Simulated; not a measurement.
# Tl3Ag3As2, a composed functional: a self-consistent calculation at fixed positions

Program: an electronic-structure code (development build), plane waves with its own PAW datasets. The cell is a known structure type with other elements put in, at an estimated volume. It was generated, and needn't be a real material.

## Input

Lengths are in Å, energies in eV and positions fractional. Keys for the starting density, mixing and convergence are left out.

```yaml
crystal:
  lattice:
    - [2.860461, 4.954462, 0.0]
    - [-2.860461, 4.954462, 0.0]
    - [-2.860461, 1.651484, 6.796981]
  atoms:
    - { symbol: Tl, position: [0.5, 0.0, 0.5] }
    - { symbol: Ag, position: [0.5, 0.5, 0.0] }
    - { symbol: Ag, position: [0.0, 0.5, 0.0] }
    - { symbol: Ag, position: [0.5, 0.0, 0.0] }
    - { symbol: Tl, position: [0.0926, 0.8148, 0.2778] }
    - { symbol: Tl, position: [0.9074, 0.1852, 0.7222] }
    - { symbol: As, position: [0.7544, 0.4912, 0.2632] }
    - { symbol: As, position: [0.2456, 0.5088, 0.7368] }
kpoints:
  mp_grid: { grid: [4, 4, 3], shift: [0.0, 0.0, 0.0] }
magnetization:
  spin_polarized: false
scf:
  occupations: { method: fermi_dirac, width: 0.0676 }
  lower_state_search: "off"
hamiltonian:
  pseudopotentials: { kind: paw }
  xc:
    exchange: { pbe: { weight: 1.0, kappa: 0.743, mu: 0.199 } }
    correlation: { pbe: { weight: 1.0, beta: 0.0769 } }
basis:
  ecutwfc: 420
```

## Result

- Free energy: -66598.3406 eV per cell, -8324.7926 eV per atom (its zero depends on the PAW datasets)
- Energy extrapolated to zero smearing: -66598.3337 eV per cell
- Valence electrons: 126
- k-points at the start of the run: 17
- Spin: not polarised

Electrons near each atom are the smooth valence density's integral over a sphere (radii in Å: Tl 1.40, Ag 1.40, As 1.40). The spheres may overlap, only waves up to 11 Å⁻¹ are summed, and the values aren't ionic charges.

| Atom | Electrons |
|---|---|
| Tl 1 | 11.15 |
| Ag 2 | 18.24 |
| Ag 3 | 18.24 |
| Ag 4 | 18.24 |
| Tl 5 | 11.20 |
| Tl 6 | 11.20 |
| As 7 | 14.19 |
| As 8 | 14.19 |

Long-wave Fourier components of the smooth valence density, as its integral over the cell times exp(-iG·r), in electrons:

| h k l | d, Å | Re | Im |
|---|---|---|---|
| 0 0 1 | 6.797 | 34.7 | 0.00 |
| 0 1 1 | 4.814 | -8.64 | 0.00 |
| 1 0 0 | 4.814 | -8.64 | 0.00 |
| 1 1 0 | 4.814 | -8.64 | 0.00 |
| 0 1 0 | 4.456 | -23.2 | 0.00 |
| 1 0 -1 | 4.456 | -23.2 | 0.00 |
| 1 1 1 | 4.456 | -23.2 | 0.00 |
| 1 1 -1 | 3.553 | 5.02 | 0.00 |
| 1 0 1 | 3.553 | 5.02 | 0.00 |
| 0 1 2 | 3.553 | 5.02 | 0.00 |
| 0 0 2 | 3.398 | 12.7 | 0.00 |
| 0 1 -1 | 3.149 | -31.5 | 0.00 |
| 1 0 -2 | 3.149 | -31.5 | 0.00 |
| 1 1 2 | 3.149 | -31.5 | 0.00 |

This state isn't known to be the ground state.
